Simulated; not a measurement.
# Cu2Se6La3, a composed functional: a self-consistent calculation at fixed positions

Program: an electronic-structure code (development build), plane waves with its own PAW datasets. The system is an isolated atom, molecule or cluster in a periodic box.

## Input

Lengths are in Å, energies in eV and positions fractional. Keys for the starting density, mixing and convergence are left out.

```yaml
crystal:
  lattice:
    - [16.188144, 0.0, 0.0]
    - [0.0, 13.98939, 0.0]
    - [0.0, 0.0, 15.523663]
  atoms:
    - { symbol: Cu, position: [0.709477622, 0.435805245, 0.47572446], spin: 1 }
    - { symbol: Se, position: [0.650612977, 0.587751293, 0.528237355] }
    - { symbol: La, position: [0.696338263, 0.515103004, 0.692039119] }
    - { symbol: Cu, position: [0.504804823, 0.404413814, 0.302958013], spin: 1 }
    - { symbol: Se, position: [0.419984744, 0.663815356, 0.575228217] }
    - { symbol: Se, position: [0.448162729, 0.563297103, 0.356332834] }
    - { symbol: Se, position: [0.581571188, 0.336184644, 0.424195272] }
    - { symbol: La, position: [0.490480037, 0.484383764, 0.528061727] }
    - { symbol: Se, position: [0.526542044, 0.404981815, 0.697041987] }
    - { symbol: La, position: [0.290522378, 0.457932052, 0.338099834] }
    - { symbol: Se, position: [0.336116818, 0.367496297, 0.519338743] }
kpoints:
  mp_grid: { grid: [1, 1, 1], shift: [0.0, 0.0, 0.0] }
magnetization:
  spin_polarized: true
scf:
  occupations: { method: gaussian, width: 0.0554 }
hamiltonian:
  pseudopotentials: { kind: paw }
  xc: { exchange: { slater: 0.65, b88: 0.35 }, correlation: pbe }
basis:
  ecutwfc: 420
```

## Result

- Free energy: -63783.9881 eV per cell, -5798.5444 eV per atom (its zero depends on the PAW datasets)
- Energy extrapolated to zero smearing: -63783.9755 eV per cell
- Valence electrons: 167
- k-points at the start of the run: 1
- Spin: collinear
- Total spin moment of the cell: about 1.0 μB

Electrons near each atom are the smooth valence density's integral over a sphere (radii in Å: Cu 1.40, Se 1.40, La 1.40). The spheres may overlap, only waves up to 11 Å⁻¹ are summed, and the values aren't ionic charges. The spin moments are the program's own, from other spheres that don't overlap.

| Atom | Electrons | Spin moment, μB |
|---|---|---|
| Cu 1 | 18.14 | 0.01 |
| Se 2 | 14.96 | 0.01 |
| La 3 | 8.15 | -0.02 |
| Cu 4 | 18.18 | 0.03 |
| Se 5 | 14.74 | 0.55 |
| Se 6 | 14.90 | 0.02 |
| Se 7 | 14.88 | 0.07 |
| La 8 | 8.21 | 0.01 |
| Se 9 | 14.83 | 0.04 |
| La 10 | 8.12 | -0.03 |
| Se 11 | 14.81 | 0.06 |

Long-wave Fourier components of the smooth valence density, as its integral over the cell times exp(-iG·r), in electrons:

| h k l | d, Å | Re | Im |
|---|---|---|---|
| 1 0 0 | 16.188 | -116 | 14.7 |
| 0 0 1 | 15.524 | -119 | -10.5 |
| 0 1 0 | 13.989 | -130 | -26.9 |
| 1 0 1 | 11.204 | 65.9 | -2.68 |
| 1 0 -1 | 11.204 | 91.3 | -22.6 |
| 1 1 0 | 10.585 | 92.6 | 2.01 |
| 1 -1 0 | 10.585 | 84.7 | -33.4 |
| 0 1 1 | 10.392 | 77.7 | 24.8 |
| 0 1 -1 | 10.392 | 103 | 5.46 |
| 1 1 1 | 8.745 | -36.7 | -4.58 |
| 1 1 -1 | 8.745 | -83.9 | 18.8 |
| 1 -1 1 | 8.745 | -49.8 | 14.3 |
| 1 -1 -1 | 8.745 | -62.0 | 26.9 |
| 2 0 0 | 8.094 | 27.5 | -6.90 |

This state isn't known to be the ground state.
